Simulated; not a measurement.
# Ag2O4In2, PBE: a self-consistent calculation at fixed positions

Program: an electronic-structure code (development build), plane waves with its own PAW datasets. The cell is strained, with displaced atoms. It was generated, and needn't be a real material.

## Input

Lengths are in Å, energies in eV and positions fractional. Keys for the starting density, mixing and convergence are left out.

```yaml
crystal:
  lattice:
    - [4.905365, 2.853018, -0.054238]
    - [-1.604902, 2.800676, -0.021366]
    - [1.603559, 0.885405, 6.280264]
  atoms:
    - { symbol: Ag, position: [9.4e-05, 0.017449, 0.008323] }
    - { symbol: Ag, position: [0.510081, 0.517075, 0.997196] }
    - { symbol: O, position: [0.386763, 0.49364, 0.340512] }
    - { symbol: O, position: [0.884123, 0.991287, 0.327538] }
    - { symbol: O, position: [0.106244, 0.993293, 0.681961] }
    - { symbol: O, position: [0.617148, 0.469159, 0.670048] }
    - { symbol: In, position: [0.001192, 0.51047, 0.49573] }
    - { symbol: In, position: [0.489819, 0.980576, 0.499262] }
kpoints:
  mp_grid: { grid: [4, 6, 3], shift: [0.5, 0.5, 0.0] }
magnetization:
  spin_polarized: false
scf:
  occupations: { method: fermi_dirac }
  lower_state_search: "off"
hamiltonian:
  pseudopotentials: { kind: paw }
  xc: pbe
basis:
  ecutwfc: 420
```

## Result

- Free energy: -28644.5484 eV per cell, -3580.5685 eV per atom (its zero depends on the PAW datasets)
- Energy extrapolated to zero smearing: -28644.5467 eV per cell
- Valence electrons: 88
- k-points at the start of the run: 36
- Spin: not polarised

Electrons near each atom are the smooth valence density's integral over a sphere (radii in Å: Ag 1.40, O 0.95, In 1.40). The spheres may overlap, only waves up to 11 Å⁻¹ are summed, and the values aren't ionic charges.

| Atom | Electrons |
|---|---|
| Ag 1 | 18.17 |
| Ag 2 | 18.05 |
| O 3 | 5.72 |
| O 4 | 5.71 |
| O 5 | 5.68 |
| O 6 | 5.68 |
| In 7 | 11.72 |
| In 8 | 11.78 |

Long-wave Fourier components of the smooth valence density, as the integral over the cell of the density times exp(-iG·r), in electrons:

| h k l | d, Å | Re | Im |
|---|---|---|---|
| 0 0 1 | 6.297 | 1.18 | -0.56 |
| 1 0 0 | 5.463 | 0.25 | 0.65 |
| 1 0 1 | 4.823 | 0.53 | 0.47 |
| 1 0 -1 | 3.664 | 0.40 | 2.36 |
| 0 1 0 | 3.228 | 0.01 | 0.82 |
| 0 0 2 | 3.148 | 31.8 | 0.19 |
| 1 0 2 | 3.118 | -0.43 | -1.63 |
| 0 1 -1 | 2.888 | 0.01 | -0.44 |
| 0 1 1 | 2.857 | 1.12 | -1.70 |
| 2 0 1 | 2.798 | 23.4 | -3.14 |
| 1 1 0 | 2.791 | 22.9 | -2.88 |
| 1 -1 0 | 2.767 | 22.0 | 0.94 |
| 2 0 0 | 2.731 | 39.6 | -0.64 |
| 1 -1 1 | 2.684 | 40.7 | 1.10 |

This state isn't known to be the ground state.
